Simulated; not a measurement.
# F6CrZr, r2SCAN: a self-consistent calculation at fixed positions

Program: an electronic-structure code (development build), plane waves with its own PAW datasets. The cell is a known structure type with other elements put in, at an estimated volume. It was generated, and needn't be a real material.

## Input

Lengths are in Å, energies in eV and positions fractional. Keys for the starting density, mixing and convergence are left out.

```yaml
crystal:
  lattice:
    - [0.0, 3.931045, 3.931045]
    - [3.931045, 0.0, 3.931045]
    - [3.931045, 3.931045, 0.0]
  atoms:
    - { symbol: F, position: [0.24491, 0.24491, 0.75509] }
    - { symbol: F, position: [0.75509, 0.75509, 0.24491] }
    - { symbol: F, position: [0.75509, 0.24491, 0.24491] }
    - { symbol: F, position: [0.24491, 0.75509, 0.75509] }
    - { symbol: F, position: [0.24491, 0.75509, 0.24491] }
    - { symbol: F, position: [0.75509, 0.24491, 0.75509] }
    - { symbol: Cr, position: [0.5, 0.5, 0.5] }
    - { symbol: Zr, position: [0.0, 0.0, 0.0] }
kpoints:
  mp_grid: { grid: [4, 4, 4], shift: [0.0, 0.0, 0.0] }
magnetization:
  spin_polarized: true
  magnetic_field: -2.49
scf:
  occupations: { method: fermi_dirac }
hamiltonian:
  pseudopotentials: { kind: paw }
  xc: r2scan
basis:
  ecutwfc: 500
```

## Result

- Free energy: -12445.9760 eV per cell, -1555.7470 eV per atom (its zero depends on the PAW datasets)
- Energy extrapolated to zero smearing: -12445.9218 eV per cell
- Valence electrons: 68
- k-points at the start of the run: 8
- Spin: collinear
- Total spin moment of the cell: about -4.0 μB

Electrons near each atom are the smooth valence density's integral over a sphere (radii in Å: F 0.96, Cr 1.40, Zr 1.40). The spheres may overlap, only waves up to 11 Å⁻¹ are summed, and the values aren't ionic charges. The spin moments are the program's own, from other spheres that don't overlap.

| Atom | Electrons | Spin moment, μB |
|---|---|---|
| F 1 | 6.84 | -0.01 |
| F 2 | 6.84 | -0.01 |
| F 3 | 6.84 | -0.01 |
| F 4 | 6.84 | -0.01 |
| F 5 | 6.84 | -0.01 |
| F 6 | 6.84 | -0.01 |
| Cr 7 | 13.62 | -3.16 |
| Zr 8 | 11.15 | -0.03 |

Long-wave Fourier components of the smooth valence density, as its integral over the cell times exp(-iG·r), in electrons:

| h k l | d, Å | Re | Im |
|---|---|---|---|
| 0 1 0 | 4.539 | -1.92 | 0.00 |
| 1 0 0 | 4.539 | -1.92 | 0.00 |
| 0 0 1 | 4.539 | -1.92 | 0.00 |
| 1 1 1 | 4.539 | -1.92 | 0.00 |
| 1 1 0 | 3.931 | 30.4 | 0.00 |
| 0 1 1 | 3.931 | 30.4 | 0.00 |
| 1 0 1 | 3.931 | 30.4 | 0.00 |
| 1 -1 0 | 2.780 | 3.75 | 0.00 |
| 0 1 -1 | 2.780 | 3.75 | 0.00 |
| 1 0 -1 | 2.780 | 3.75 | 0.00 |
| 1 2 1 | 2.780 | 3.75 | 0.00 |
| 2 1 1 | 2.780 | 3.75 | 0.00 |
| 1 1 2 | 2.780 | 3.75 | 0.00 |
| 0 2 1 | 2.370 | -3.93 | 0.00 |

A later search on this cell and these settings reached a state 1.6 meV per atom lower, so the state above isn't the ground state.
